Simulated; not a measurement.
# KScS2Se, r2SCAN: a self-consistent calculation at fixed positions

Program: an electronic-structure code (development build), plane waves with its own PAW datasets. The cell is a crystal's, with a point defect. It was generated, and needn't be a real material.

## Input

Lengths are in Å, energies in eV and positions fractional. Keys for the starting density, mixing and convergence are left out.

```yaml
crystal:
  lattice:
    - [4.239437, -0.004714, -0.013185]
    - [-2.123801, 3.672764, 0.033074]
    - [-0.022328, -2.388839, 8.030188]
  atoms:
    - { symbol: K, position: [0.996818, 0.003919, 0.984897] }
    - { symbol: Sc, position: [0.532897, 0.988329, 0.512229] }
    - { symbol: S, position: [0.245929, 0.479918, 0.695403] }
    - { symbol: S, position: [0.75684, 0.518583, 0.301279] }
    - { symbol: Se, position: [0.277528, 0.270589, 0.348189] }
kpoints:
  mp_grid: { grid: [5, 5, 3], shift: [0.0, 0.5, 0.5] }
magnetization:
  spin_polarized: false
scf:
  occupations: { method: fermi_dirac }
  lower_state_search: "off"
hamiltonian:
  pseudopotentials: { kind: paw }
  xc: r2scan
basis:
  ecutwfc: 500
```

## Result

- Free energy: -10975.7808 eV per cell, -2195.1562 eV per atom (its zero depends on the PAW datasets)
- Energy extrapolated to zero smearing: -10975.7777 eV per cell
- Valence electrons: 48
- k-points at the start of the run: 38
- Spin: not polarised

Electrons near each atom are the smooth valence density's integral over a sphere (radii in Å: K 1.40, Sc 1.40, S 1.32, Se 1.40). The spheres may overlap, only waves up to 11 Å⁻¹ are summed, and the values aren't ionic charges.

| Atom | Electrons |
|---|---|
| K 1 | 7.84 |
| Sc 2 | 9.45 |
| S 3 | 5.28 |
| S 4 | 5.97 |
| Se 5 | 15.91 |

Long-wave Fourier components of the smooth valence density, as its integral over the cell times exp(-iG·r), in electrons:

| h k l | d, Å | Re | Im |
|---|---|---|---|
| 0 0 1 | 8.047 | -14.1 | -10.6 |
| 0 0 2 | 4.024 | 3.28 | 11.8 |
| 1 -1 0 | 3.639 | 11.7 | 1.76 |
| 1 0 0 | 3.627 | -2.92 | -10.5 |
| 0 1 -1 | 3.621 | 10.9 | 3.98 |
| 0 1 0 | 3.526 | 4.52 | -11.5 |
| 1 0 -1 | 3.507 | 17.1 | 4.08 |
| 1 -1 1 | 3.503 | -1.59 | -11.1 |
| 1 -1 -1 | 3.156 | 10.9 | 7.84 |
| 1 0 1 | 3.137 | 8.99 | 6.81 |
| 0 1 -2 | 3.116 | 6.30 | 5.33 |
| 0 1 1 | 2.942 | -6.97 | 7.62 |
| 1 0 -2 | 2.918 | -7.86 | 4.63 |
| 1 -1 2 | 2.906 | -1.20 | 13.9 |

This state isn't known to be the ground state.
